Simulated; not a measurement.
# S8Mo6Ca, PBE: a self-consistent calculation at fixed positions

Program: an electronic-structure code (development build), plane waves with its own PAW datasets. The cell is a known structure type with other elements put in, then strained and with its atoms displaced. It was generated, and needn't be a real material.

## Input

Lengths are in Å, energies in eV and positions fractional. Keys for the starting density, mixing and convergence are left out.

```yaml
crystal:
  lattice:
    - [6.619064, 0.013415, -0.01091]
    - [0.129163, 6.652128, -0.012852]
    - [0.105074, 0.1019, 6.618893]
  atoms:
    - { symbol: S, position: [0.372563, 0.1106, 0.7384] }
    - { symbol: S, position: [0.769796, 0.383779, 0.120399] }
    - { symbol: S, position: [0.123029, 0.752846, 0.395554] }
    - { symbol: S, position: [0.641425, 0.849347, 0.245087] }
    - { symbol: S, position: [0.248682, 0.602209, 0.85404] }
    - { symbol: S, position: [0.873415, 0.233005, 0.605555] }
    - { symbol: S, position: [0.245323, 0.257543, 0.26512] }
    - { symbol: S, position: [0.774442, 0.770759, 0.77155] }
    - { symbol: Mo, position: [0.204283, 0.426869, 0.53864] }
    - { symbol: Mo, position: [0.562991, 0.221338, 0.398707] }
    - { symbol: Mo, position: [0.405869, 0.583108, 0.21772] }
    - { symbol: Mo, position: [0.806168, 0.559775, 0.423726] }
    - { symbol: Mo, position: [0.408091, 0.77855, 0.577793] }
    - { symbol: Mo, position: [0.590372, 0.452081, 0.774589] }
    - { symbol: Ca, position: [0.990691, 0.976553, 0.966972] }
kpoints:
  mp_grid: { grid: [3, 3, 3], shift: [0.0, 0.0, 0.5] }
magnetization:
  spin_polarized: false
scf:
  occupations: { method: fermi_dirac }
  lower_state_search: "off"
hamiltonian:
  pseudopotentials: { kind: paw }
  xc: pbe
basis:
  ecutwfc: 420
```

## Result

- Free energy: -38779.4746 eV per cell, -2585.2983 eV per atom (its zero depends on the PAW datasets)
- Energy extrapolated to zero smearing: -38779.3451 eV per cell
- Valence electrons: 142
- k-points at the start of the run: 14
- Spin: not polarised

Electrons near each atom are the smooth valence density's integral over a sphere (radii in Å: S 1.32, Mo 1.40, Ca 1.40). The spheres may overlap, only waves up to 11 Å⁻¹ are summed, and the values aren't ionic charges.

| Atom | Electrons |
|---|---|
| S 1 | 5.35 |
| S 2 | 5.43 |
| S 3 | 5.67 |
| S 4 | 5.43 |
| S 5 | 5.53 |
| S 6 | 5.44 |
| S 7 | 5.77 |
| S 8 | 5.41 |
| Mo 9 | 13.07 |
| Mo 10 | 12.72 |
| Mo 11 | 12.77 |
| Mo 12 | 12.76 |
| Mo 13 | 12.84 |
| Mo 14 | 12.58 |
| Ca 15 | 8.46 |

Long-wave Fourier components of the smooth valence density, as its integral over the cell times exp(-iG·r), in electrons:

| h k l | d, Å | Re | Im |
|---|---|---|---|
| 0 1 0 | 6.651 | -31.7 | 3.29 |
| 0 0 1 | 6.619 | -31.9 | -1.78 |
| 1 0 0 | 6.617 | -23.7 | -1.65 |
| 1 1 0 | 4.742 | 14.8 | 0.81 |
| 0 1 1 | 4.724 | 12.7 | 6.60 |
| 1 0 1 | 4.713 | 10.8 | 6.77 |
| 0 1 -1 | 4.660 | 15.2 | -1.14 |
| 1 0 -1 | 4.647 | 8.48 | 2.82 |
| 1 -1 0 | 4.642 | 5.97 | 0.39 |
| 1 1 1 | 3.891 | 20.3 | 4.04 |
| 1 1 -1 | 3.819 | 9.52 | -3.24 |
| 1 -1 1 | 3.801 | 18.0 | 2.50 |
| 1 -1 -1 | 3.800 | 15.5 | -2.71 |
| 0 2 0 | 3.326 | 1.28 | 0.72 |

This state isn't known to be the ground state.
